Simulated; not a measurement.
# Hf2Tm2Se4, PBEsol +U: a self-consistent calculation at fixed positions

Program: an electronic-structure code (development build), plane waves with its own PAW datasets. The cell is a known structure type with other elements put in, at an estimated volume. It was generated, and needn't be a real material.

## Input

Lengths are in Å, energies in eV and positions fractional. Keys for the starting density, mixing and convergence are left out.

```yaml
crystal:
  lattice:
    - [0.0, 6.73559022, 0.0]
    - [3.88879882, 0.0, 0.0]
    - [0.0, -2.24519707, 7.12048046]
  atoms:
    - { symbol: Hf, position: [0.0, 0.0, 0.0] }
    - { symbol: Hf, position: [0.5, 0.5, 0.0] }
    - { symbol: Tm, position: [0.0, 0.5, 0.5] }
    - { symbol: Tm, position: [0.5, 0.0, 0.5] }
    - { symbol: Se, position: [0.23376, 0.0, 0.70128] }
    - { symbol: Se, position: [0.73376, 0.5, 0.70128] }
    - { symbol: Se, position: [0.26624, 0.5, 0.29872] }
    - { symbol: Se, position: [0.76624, 0.0, 0.29872] }
kpoints:
  mp_grid: { grid: [3, 5, 3], shift: [0.5, 0.5, 0.5] }
magnetization:
  spin_polarized: true
scf:
  occupations: { method: fermi_dirac, width: 0.0185 }
hamiltonian:
  pseudopotentials: { kind: paw }
  xc: pbesol
  hubbard:
    projectors: all-electron-ortho-atomic
    sites:
      - { species: Tm, l: f, u_eff: 4.55 }
      - { species: Se, l: p, u_eff: 0.0 }
    v: [{ species: [Tm, Se], l: [f, p], v: 0.89, r_cut: 3.196 }]
basis:
  ecutwfc: 420
```

## Result

- Free energy: -78490.2404 eV per cell, -9811.2801 eV per atom (its zero depends on the PAW datasets)
- Energy extrapolated to zero smearing: -78490.2389 eV per cell
- Valence electrons: 162
- k-points at the start of the run: 15
- Spin: collinear
- Total spin moment of the cell: about 2.1 μB

Electrons near each atom are the smooth valence density's integral over a sphere (radii in Å: Hf 1.40, Tm 1.40, Se 1.40). The spheres may overlap, only waves up to 11 Å⁻¹ are summed, and the values aren't ionic charges. The spin moments are the program's own, from other spheres that don't overlap.

| Atom | Electrons | Spin moment, μB |
|---|---|---|
| Hf 1 | 23.57 | -0.02 |
| Hf 2 | 23.57 | -0.02 |
| Tm 3 | 21.28 | 1.07 |
| Tm 4 | 21.28 | 1.07 |
| Se 5 | 15.22 | 0.00 |
| Se 6 | 15.22 | 0.00 |
| Se 7 | 15.22 | 0.00 |
| Se 8 | 15.22 | 0.00 |

Long-wave Fourier components of the smooth valence density, as its integral over the cell times exp(-iG·r), in electrons:

| h k l | d, Å | Re | Im |
|---|---|---|---|
| 0 0 1 | 7.120 | -12.6 | 0.00 |
| 0 0 2 | 3.560 | 33.5 | 0.00 |
| 1 1 0 | 3.327 | 7.89 | 0.00 |
| 1 -1 0 | 3.327 | 7.89 | 0.00 |
| 2 0 -1 | 3.327 | 7.85 | 0.00 |
| 1 1 -1 | 3.212 | 24.4 | 0.00 |
| 1 -1 -1 | 3.212 | 24.4 | 0.00 |
| 2 0 0 | 3.212 | 24.3 | 0.00 |
| 1 1 1 | 2.849 | 103 | 0.00 |
| 1 -1 1 | 2.849 | 103 | 0.00 |
| 2 0 -2 | 2.849 | 103 | 0.00 |
| 1 1 -2 | 2.645 | 21.8 | 0.00 |
| 1 -1 -2 | 2.645 | 21.8 | 0.00 |
| 2 0 1 | 2.645 | 21.8 | 0.00 |

This state isn't known to be the ground state. An open f shell has many self-consistent states, and a run often ends in a higher one.
